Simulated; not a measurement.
# LaCsNb2O7, r2SCAN: a self-consistent calculation at fixed positions

Program: an electronic-structure code (development build), plane waves with its own PAW datasets. The cell matches entry 2004917 of the Crystallography Open Database, at 0.993 times its volume per atom.

## Input

Lengths are in Å, energies in eV and positions fractional. Keys for the starting density, mixing and convergence are left out.

```yaml
crystal:
  lattice:
    - [3.89849896, 0.0, 0.0]
    - [0.0, 3.89849896, 0.0]
    - [0.0, 0.0, 11.13286806]
  atoms:
    - { symbol: La, position: [0.0, 0.0, 0.0] }
    - { symbol: Cs, position: [0.0, 0.0, 0.5] }
    - { symbol: Nb, position: [0.5, 0.5, 0.20139] }
    - { symbol: Nb, position: [0.5, 0.5, 0.79861] }
    - { symbol: O, position: [0.0, 0.5, 0.1634] }
    - { symbol: O, position: [0.5, 0.0, 0.1634] }
    - { symbol: O, position: [0.0, 0.5, 0.8366] }
    - { symbol: O, position: [0.5, 0.0, 0.8366] }
    - { symbol: O, position: [0.5, 0.5, 0.3569] }
    - { symbol: O, position: [0.5, 0.5, 0.6431] }
    - { symbol: O, position: [0.5, 0.5, 0.0] }
kpoints:
  mp_grid: { grid: [5, 5, 2], shift: [0.5, 0.5, 0.5] }
magnetization:
  spin_polarized: false
scf:
  occupations: { method: fermi_dirac }
  lower_state_search: "off"
hamiltonian:
  pseudopotentials: { kind: paw }
  xc: r2scan
basis:
  ecutwfc: 500
```

## Result

- Free energy: -25073.7411 eV per cell, -2279.4310 eV per atom (its zero depends on the PAW datasets)
- Energy extrapolated to zero smearing: -25073.7411 eV per cell
- Valence electrons: 88
- k-points at the start of the run: 6
- Spin: not polarised

Electrons near each atom are the smooth valence density's integral over a sphere (radii in Å: La 1.40, Cs 1.40, Nb 1.40, O 0.95). The spheres may overlap, only waves up to 11 Å⁻¹ are summed, and the values aren't ionic charges.

| Atom | Electrons |
|---|---|
| La 1 | 8.08 |
| Cs 2 | 6.69 |
| Nb 3 | 12.36 |
| Nb 4 | 12.36 |
| O 5 | 5.83 |
| O 6 | 5.83 |
| O 7 | 5.83 |
| O 8 | 5.83 |
| O 9 | 5.80 |
| O 10 | 5.80 |
| O 11 | 5.74 |

Long-wave Fourier components of the smooth valence density, as its integral over the cell times exp(-iG·r), in electrons:

| h k l | d, Å | Re | Im |
|---|---|---|---|
| 0 0 1 | 11.133 | 20.0 | 0.00 |
| 0 0 2 | 5.566 | -9.93 | 0.00 |
| 0 1 0 | 3.898 | -22.0 | 0.00 |
| 1 0 0 | 3.898 | -22.0 | 0.00 |
| 0 0 3 | 3.711 | -17.4 | 0.00 |
| 0 1 1 | 3.679 | -2.44 | 0.00 |
| 0 1 -1 | 3.679 | -2.44 | 0.00 |
| 1 0 1 | 3.679 | -2.44 | 0.00 |
| 1 0 -1 | 3.679 | -2.44 | 0.00 |
| 0 1 2 | 3.193 | 16.7 | 0.00 |
| 0 1 -2 | 3.193 | 16.7 | 0.00 |
| 1 0 2 | 3.193 | 16.7 | 0.00 |
| 1 0 -2 | 3.193 | 16.7 | 0.00 |
| 0 0 4 | 2.783 | -3.02 | 0.00 |

This state isn't known to be the ground state.
